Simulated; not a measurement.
# ZrK2B2O6, PBE: a self-consistent calculation at fixed positions

Program: an electronic-structure code (development build), plane waves with its own PAW datasets. The cell is strained, with displaced atoms. It was generated, and needn't be a real material.

## Input

Lengths are in Å, energies in eV and positions fractional. Keys for the starting density, mixing and convergence are left out.

```yaml
crystal:
  lattice:
    - [2.593408, 4.534787, -0.035335]
    - [-2.52951, 4.497896, -0.0517]
    - [-0.003211, -3.066436, 5.807548]
  atoms:
    - { symbol: Zr, position: [0.006372, 0.994392, 0.012467] }
    - { symbol: K, position: [0.197718, 0.219217, 0.622745] }
    - { symbol: K, position: [0.788094, 0.800025, 0.378557] }
    - { symbol: B, position: [0.389384, 0.418071, 0.219594] }
    - { symbol: B, position: [0.586643, 0.59087, 0.781147] }
    - { symbol: O, position: [0.263805, 0.252301, 0.216557] }
    - { symbol: O, position: [0.681002, 0.252472, 0.204547] }
    - { symbol: O, position: [0.250105, 0.707779, 0.202121] }
    - { symbol: O, position: [0.287381, 0.753442, 0.777505] }
    - { symbol: O, position: [0.734472, 0.750117, 0.788771] }
    - { symbol: O, position: [0.734797, 0.298601, 0.778727] }
kpoints:
  mp_grid: { grid: [4, 4, 3], shift: [0.5, 0.0, 0.0] }
magnetization:
  spin_polarized: false
scf:
  occupations: { method: fermi_dirac }
  lower_state_search: "off"
hamiltonian:
  pseudopotentials: { kind: paw }
  xc: pbe
basis:
  ecutwfc: 420
```

## Result

- Free energy: -10988.6482 eV per cell, -998.9680 eV per atom (its zero depends on the PAW datasets)
- Energy extrapolated to zero smearing: -10988.6482 eV per cell
- Valence electrons: 72
- k-points at the start of the run: 24
- Spin: not polarised

Electrons near each atom are the smooth valence density's integral over a sphere (radii in Å: Zr 1.40, K 1.40, B 1.15, O 0.95). The spheres may overlap, only waves up to 11 Å⁻¹ are summed, and the values aren't ionic charges.

| Atom | Electrons |
|---|---|
| Zr 1 | 10.55 |
| K 2 | 7.91 |
| K 3 | 7.91 |
| B 4 | 6.11 |
| B 5 | 5.99 |
| O 6 | 5.99 |
| O 7 | 5.96 |
| O 8 | 6.03 |
| O 9 | 5.94 |
| O 10 | 5.92 |
| O 11 | 5.98 |

Long-wave Fourier components of the smooth valence density, as the integral over the cell of the density times exp(-iG·r), in electrons:

| h k l | d, Å | Re | Im |
|---|---|---|---|
| 0 0 1 | 5.778 | 7.41 | -0.31 |
| 1 1 -1 | 4.390 | 4.00 | 0.29 |
| 1 0 0 | 4.336 | 3.79 | -0.68 |
| 0 1 0 | 4.275 | 5.16 | 0.19 |
| 1 0 -1 | 3.988 | 7.60 | -0.46 |
| 1 1 0 | 3.973 | 7.69 | 1.29 |
| 0 1 -1 | 3.968 | 7.94 | 1.62 |
| 1 1 -2 | 3.157 | -1.08 | 2.22 |
| 1 0 1 | 3.110 | -1.48 | -0.32 |
| 0 1 1 | 3.074 | -0.63 | -0.34 |
| 0 0 2 | 2.889 | -20.1 | -2.47 |
| 0 1 -2 | 2.750 | 22.2 | 0.35 |
| 1 0 -2 | 2.748 | 24.0 | 1.11 |
| 1 1 1 | 2.724 | 23.6 | 0.49 |

This state isn't known to be the ground state.
